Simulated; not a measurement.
# F6KVCs2, r2SCAN with spin-orbit coupling: a self-consistent calculation at fixed positions

Program: an electronic-structure code (development build), plane waves with its own PAW datasets. The cell is strained, with displaced atoms. It was generated, and needn't be a real material.

## Input

Lengths are in Å, energies in eV and positions fractional. Keys for the starting density, mixing and convergence are left out.

```yaml
crystal:
  lattice:
    - [0.214597, 4.440765, 4.387778]
    - [4.671032, 0.177791, 4.424584]
    - [4.855669, 4.662208, -0.006847]
  atoms:
    - { symbol: F, position: [0.778369, 0.221874, 0.212805] }
    - { symbol: F, position: [0.213714, 0.785314, 0.216664] }
    - { symbol: F, position: [0.21682, 0.788877, 0.778648] }
    - { symbol: F, position: [0.781508, 0.211495, 0.792009] }
    - { symbol: F, position: [0.219481, 0.220065, 0.776404] }
    - { symbol: F, position: [0.786138, 0.782218, 0.214379] }
    - { symbol: K, position: [0.501191, 0.49877, 0.49504] }
    - { symbol: V, position: [0.002445, 0.002448, 3.2e-05] }
    - { symbol: Cs, position: [0.247802, 0.259296, 0.246844] }
    - { symbol: Cs, position: [0.750857, 0.743751, 0.74929] }
kpoints:
  mp_grid: { grid: [4, 4, 4], shift: [0.5, 0.0, 0.0] }
magnetization:
  noncollinear: true
  spin_orbit: true
scf:
  occupations: { method: fermi_dirac, width: 0.0106 }
hamiltonian:
  pseudopotentials: { kind: paw_fr }
  xc: r2scan
basis:
  ecutwfc: 500
```

## Result

- Free energy: -20675.5410 eV per cell, -2067.5541 eV per atom (its zero depends on the PAW datasets)
- Energy extrapolated to zero smearing: -20675.5320 eV per cell
- Valence electrons: 82
- k-points at the start of the run: 32
- Spin: spinor wavefunctions, with every site's spin moment under 0.01 μB

Electrons near each atom are the smooth valence density's integral over a sphere (radii in Å: F 0.96, K 1.40, V 1.40, Cs 1.40). The spheres may overlap, only waves up to 11 Å⁻¹ are summed, and the values aren't ionic charges.

| Atom | Electrons |
|---|---|
| F 1 | 6.73 |
| F 2 | 6.75 |
| F 3 | 6.73 |
| F 4 | 6.75 |
| F 5 | 6.76 |
| F 6 | 6.75 |
| K 7 | 7.90 |
| V 8 | 12.91 |
| Cs 9 | 6.69 |
| Cs 10 | 6.69 |

Long-wave Fourier components of the smooth valence density, as its integral over the cell times exp(-iG·r), in electrons:

| h k l | d, Å | Re | Im |
|---|---|---|---|
| 0 0 1 | 5.354 | 12.1 | -0.15 |
| 1 1 1 | 5.341 | 12.6 | -0.50 |
| 0 1 0 | 5.079 | 11.3 | -0.28 |
| 1 0 0 | 5.023 | 11.7 | -0.07 |
| 0 1 1 | 4.642 | 20.0 | 0.22 |
| 1 0 1 | 4.450 | 20.3 | 0.66 |
| 1 1 0 | 4.409 | 20.1 | 0.12 |
| 1 1 2 | 3.363 | 12.3 | 0.54 |
| 1 2 1 | 3.209 | 11.2 | 0.19 |
| 1 0 -1 | 3.186 | 10.9 | 0.71 |
| 0 1 -1 | 3.148 | 11.0 | -1.08 |
| 2 1 1 | 3.116 | 10.8 | 0.08 |
| 1 -1 0 | 3.081 | 10.5 | -0.67 |
| 1 2 2 | 2.848 | 0.84 | -0.71 |

A later search on this cell and these settings reached a state 181 meV per atom lower, so the state above isn't the ground state.
